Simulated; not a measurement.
# O8B4Pt2, a composed functional: a self-consistent calculation at fixed positions

Program: an electronic-structure code (development build), plane waves with its own PAW datasets. The cell is a slab in vacuum. It was generated, and needn't be a real material.

## Input

Lengths are in Å, energies in eV and positions fractional. Keys for the starting density, mixing and convergence are left out.

```yaml
crystal:
  lattice:
    - [5.549276, 0.0, 0.0]
    - [1.316592, 4.218522, 0.0]
    - [0.0, 0.0, 12.033552]
  atoms:
    - { symbol: O, position: [0.226996, 0.167795, 0.348343] }
    - { symbol: O, position: [0.784759, 0.552661, 0.230786] }
    - { symbol: O, position: [0.637003, 0.093854, 0.357114] }
    - { symbol: O, position: [0.596892, 0.556263, 0.070607] }
    - { symbol: B, position: [0.861647, 0.449781, 0.126821] }
    - { symbol: B, position: [0.401757, 0.305606, 0.261098] }
    - { symbol: B, position: [0.534062, 0.744187, 0.187028] }
    - { symbol: B, position: [0.993874, 0.883379, 0.046261] }
    - { symbol: Pt, position: [0.014209, 0.852635, 0.302751] }
    - { symbol: Pt, position: [0.36926, 0.250157, 0.033183] }
    - { symbol: O, position: [0.95737, 0.077067, 0.141242] }
    - { symbol: O, position: [0.336714, 0.571811, 0.25014] }
    - { symbol: O, position: [0.445882, 0.073677, 0.181932] }
    - { symbol: O, position: [0.04877, 0.588847, 0.067099] }
kpoints:
  mp_grid: { grid: [4, 4, 1], shift: [0.5, 0.0, 0.0] }
magnetization:
  spin_polarized: false
scf:
  occupations: { method: fermi_dirac, width: 0.0152 }
  lower_state_search: "off"
hamiltonian:
  pseudopotentials: { kind: paw }
  xc:
    exchange: { pbe: { weight: 1.0, kappa: 0.699, mu: 0.2614 } }
    correlation: { pbe: { weight: 1.0, beta: 0.0899 } }
basis:
  ecutwfc: 420
```

## Result

- Free energy: -30302.6884 eV per cell, -2164.4777 eV per atom (its zero depends on the PAW datasets)
- Energy extrapolated to zero smearing: -30302.6839 eV per cell
- Valence electrons: 96
- k-points at the start of the run: 8
- Spin: not polarised

Electrons near each atom are the smooth valence density's integral over a sphere (radii in Å: O 0.95, B 1.15, Pt 1.40). The spheres may overlap, only waves up to 11 Å⁻¹ are summed, and the values aren't ionic charges.

| Atom | Electrons |
|---|---|
| O 1 | 5.51 |
| O 2 | 6.00 |
| O 3 | 5.45 |
| O 4 | 5.79 |
| B 5 | 4.83 |
| B 6 | 6.09 |
| B 7 | 4.44 |
| B 8 | 4.60 |
| Pt 9 | 16.88 |
| Pt 10 | 17.04 |
| O 11 | 5.89 |
| O 12 | 6.24 |
| O 13 | 6.13 |
| O 14 | 6.10 |

Long-wave Fourier components of the smooth valence density, as its integral over the cell times exp(-iG·r), in electrons:

| h k l | d, Å | Re | Im |
|---|---|---|---|
| 0 0 1 | 12.034 | 27.1 | -64.1 |
| 0 0 2 | 6.017 | -11.4 | -10.3 |
| 1 0 0 | 5.297 | 0.70 | -10.8 |
| 1 0 1 | 4.848 | -11.8 | -11.4 |
| 1 0 -1 | 4.848 | -4.96 | -0.47 |
| 0 1 0 | 4.218 | 4.53 | -5.81 |
| 0 0 3 | 4.011 | 21.6 | -5.33 |
| 0 1 1 | 3.981 | -7.48 | -14.5 |
| 0 1 -1 | 3.981 | -13.5 | -2.85 |
| 1 0 2 | 3.976 | -8.17 | 1.08 |
| 1 0 -2 | 3.976 | -11.7 | -11.5 |
| 1 1 0 | 3.917 | -4.43 | 17.6 |
| 1 1 1 | 3.725 | 1.28 | -0.23 |
| 1 1 -1 | 3.725 | -17.7 | 4.67 |

This state isn't known to be the ground state.
